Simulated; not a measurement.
# S8Mn2Se2Li2, PBE: a self-consistent calculation at fixed positions

Program: an electronic-structure code (development build), plane waves with its own PAW datasets. The cell is a known structure type with other elements put in, at an estimated volume. It was generated, and needn't be a real material.

## Input

Lengths are in Å, energies in eV and positions fractional. Keys for the starting density, mixing and convergence are left out.

```yaml
crystal:
  lattice:
    - [0.0, 7.27814492, 0.0]
    - [7.27814492, 0.0, 0.0]
    - [3.63907246, 3.63907246, -6.09091723]
  atoms:
    - { symbol: S, position: [0.29176, 0.491, 0.71724] }
    - { symbol: S, position: [0.491, 0.991, 0.71724] }
    - { symbol: S, position: [0.991, 0.79176, 0.71724] }
    - { symbol: S, position: [0.79176, 0.29176, 0.71724] }
    - { symbol: S, position: [0.20824, 0.70824, 0.28276] }
    - { symbol: S, position: [0.009, 0.20824, 0.28276] }
    - { symbol: S, position: [0.509, 0.009, 0.28276] }
    - { symbol: S, position: [0.70824, 0.509, 0.28276] }
    - { symbol: Mn, position: [0.0, 0.5, 0.0], spin: 4.5 }
    - { symbol: Mn, position: [0.5, 0.0, 0.0], spin: -4.5 }
    - { symbol: Se, position: [0.25, 0.75, 0.5] }
    - { symbol: Se, position: [0.75, 0.25, 0.5] }
    - { symbol: Li, position: [0.25, 0.25, 0.5] }
    - { symbol: Li, position: [0.75, 0.75, 0.5] }
kpoints:
  mp_grid: { grid: [3, 3, 3], shift: [0.0, 0.0, 0.5] }
magnetization:
  spin_polarized: true
scf:
  occupations: { method: gaussian, width: 0.01 }
hamiltonian:
  pseudopotentials: { kind: paw }
  xc: pbe
basis:
  ecutwfc: 420
```

## Result

- Free energy: -26358.6983 eV per cell, -1882.7642 eV per atom (its zero depends on the PAW datasets)
- Energy extrapolated to zero smearing: -26358.6983 eV per cell
- Valence electrons: 116
- k-points at the start of the run: 8
- Spin: collinear
- Total spin moment of the cell: about 0.0 μB

Electrons near each atom are the smooth valence density's integral over a sphere (radii in Å: S 1.32, Mn 1.40, Se 1.40, Li 1.40). The spheres may overlap, only waves up to 11 Å⁻¹ are summed, and the values aren't ionic charges. The spin moments are the program's own, from other spheres that don't overlap.

| Atom | Electrons | Spin moment, μB |
|---|---|---|
| S 1 | 5.59 | 0.00 |
| S 2 | 5.59 | 0.00 |
| S 3 | 5.59 | 0.00 |
| S 4 | 5.59 | 0.00 |
| S 5 | 5.59 | 0.00 |
| S 6 | 5.59 | 0.00 |
| S 7 | 5.59 | 0.00 |
| S 8 | 5.59 | 0.00 |
| Mn 9 | 14.56 | 2.77 |
| Mn 10 | 14.56 | -2.77 |
| Se 11 | 16.28 | 0.00 |
| Se 12 | 16.28 | 0.00 |
| Li 13 | 2.25 | 0.00 |
| Li 14 | 2.25 | 0.00 |

Long-wave Fourier components of the smooth valence density, as its integral over the cell times exp(-iG·r), in electrons:

| h k l | d, Å | Re | Im |
|---|---|---|---|
| 0 0 1 | 6.091 | -14.2 | 0.00 |
| 1 1 1 | 5.146 | -61.1 | 0.00 |
| 1 -1 0 | 5.146 | -61.1 | 0.00 |
| 1 1 0 | 3.931 | -1.07 | 0.00 |
| 1 1 2 | 3.931 | -1.07 | 0.00 |
| 1 -1 1 | 3.931 | -1.07 | 0.00 |
| 1 -1 -1 | 3.931 | -1.07 | 0.00 |
| 0 2 1 | 3.639 | 42.2 | 0.00 |
| 2 0 1 | 3.639 | 42.2 | 0.00 |
| 1 2 2 | 3.145 | 11.0 | 0.00 |
| 2 1 2 | 3.145 | -11.0 | 0.00 |
| 1 2 1 | 3.145 | 11.0 | 0.00 |
| 1 -2 0 | 3.145 | -11.0 | 0.00 |
| 1 -2 -1 | 3.145 | -11.0 | 0.00 |

This state isn't known to be the ground state.
